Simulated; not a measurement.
# CuO6FBa2, r2SCAN: a self-consistent calculation at fixed positions

Program: an electronic-structure code (development build), plane waves with its own PAW datasets. The cell is a known structure type with other elements put in, then strained and with its atoms displaced. It was generated, and needn't be a real material.

## Input

Lengths are in Å, energies in eV and positions fractional. Keys for the starting density, mixing and convergence are left out.

```yaml
crystal:
  lattice:
    - [-0.168578, 5.193239, 0.157862]
    - [5.366067, -0.168578, -0.013114]
    - [2.608882, 2.390303, -4.048747]
  atoms:
    - { symbol: Cu, position: [0.016391, 0.993138, 0.011399] }
    - { symbol: O, position: [0.250614, 0.257472, 0.000949] }
    - { symbol: O, position: [0.30097, 0.785976, 0.972234] }
    - { symbol: O, position: [0.7533, 0.732733, 0.998531] }
    - { symbol: O, position: [0.761606, 0.25291, 0.992244] }
    - { symbol: F, position: [0.55962, 0.481264, 0.022761] }
    - { symbol: O, position: [0.249258, 0.265975, 0.439071] }
    - { symbol: O, position: [0.715869, 0.699369, 0.604223] }
    - { symbol: Ba, position: [0.717669, 0.220644, 0.553287] }
    - { symbol: Ba, position: [0.257585, 0.735776, 0.535385] }
kpoints:
  mp_grid: { grid: [4, 4, 5], shift: [0.0, 0.5, 0.0] }
magnetization:
  spin_polarized: false
scf:
  occupations: { method: fermi_dirac }
  lower_state_search: "off"
hamiltonian:
  pseudopotentials: { kind: paw }
  xc: r2scan
basis:
  ecutwfc: 500
```

## Result

- Free energy: -22766.6630 eV per cell, -2276.6663 eV per atom (its zero depends on the PAW datasets)
- Energy extrapolated to zero smearing: -22766.5468 eV per cell
- Valence electrons: 82
- k-points at the start of the run: 40
- Spin: not polarised

Electrons near each atom are the smooth valence density's integral over a sphere (radii in Å: Cu 1.40, O 0.95, F 0.96, Ba 1.40). The spheres may overlap, only waves up to 11 Å⁻¹ are summed, and the values aren't ionic charges.

| Atom | Electrons |
|---|---|
| Cu 1 | 19.39 |
| O 2 | 5.56 |
| O 3 | 5.57 |
| O 4 | 5.59 |
| O 5 | 5.56 |
| F 6 | 6.62 |
| O 7 | 5.47 |
| O 8 | 5.50 |
| Ba 9 | 7.56 |
| Ba 10 | 7.50 |

Long-wave Fourier components of the smooth valence density, as its integral over the cell times exp(-iG·r), in electrons:

| h k l | d, Å | Re | Im |
|---|---|---|---|
| 1 0 0 | 4.506 | 7.02 | 0.40 |
| 0 1 1 | 4.494 | 6.89 | -0.27 |
| 0 1 0 | 4.486 | 9.16 | -0.34 |
| 1 0 1 | 4.270 | 6.82 | 0.00 |
| 0 0 1 | 4.115 | 22.9 | 3.39 |
| 1 -1 0 | 3.848 | 20.3 | -4.04 |
| 1 1 1 | 3.611 | 20.4 | -4.99 |
| 1 -1 -1 | 2.877 | 17.1 | -1.22 |
| 1 1 0 | 2.770 | 15.8 | -5.27 |
| 1 -1 1 | 2.749 | 16.0 | -7.46 |
| 0 2 1 | 2.679 | 15.7 | 1.86 |
| 1 1 2 | 2.661 | 16.2 | -7.59 |
| 2 0 1 | 2.589 | 12.7 | -4.92 |
| 1 0 -1 | 2.487 | 12.5 | 2.31 |

This state isn't known to be the ground state.
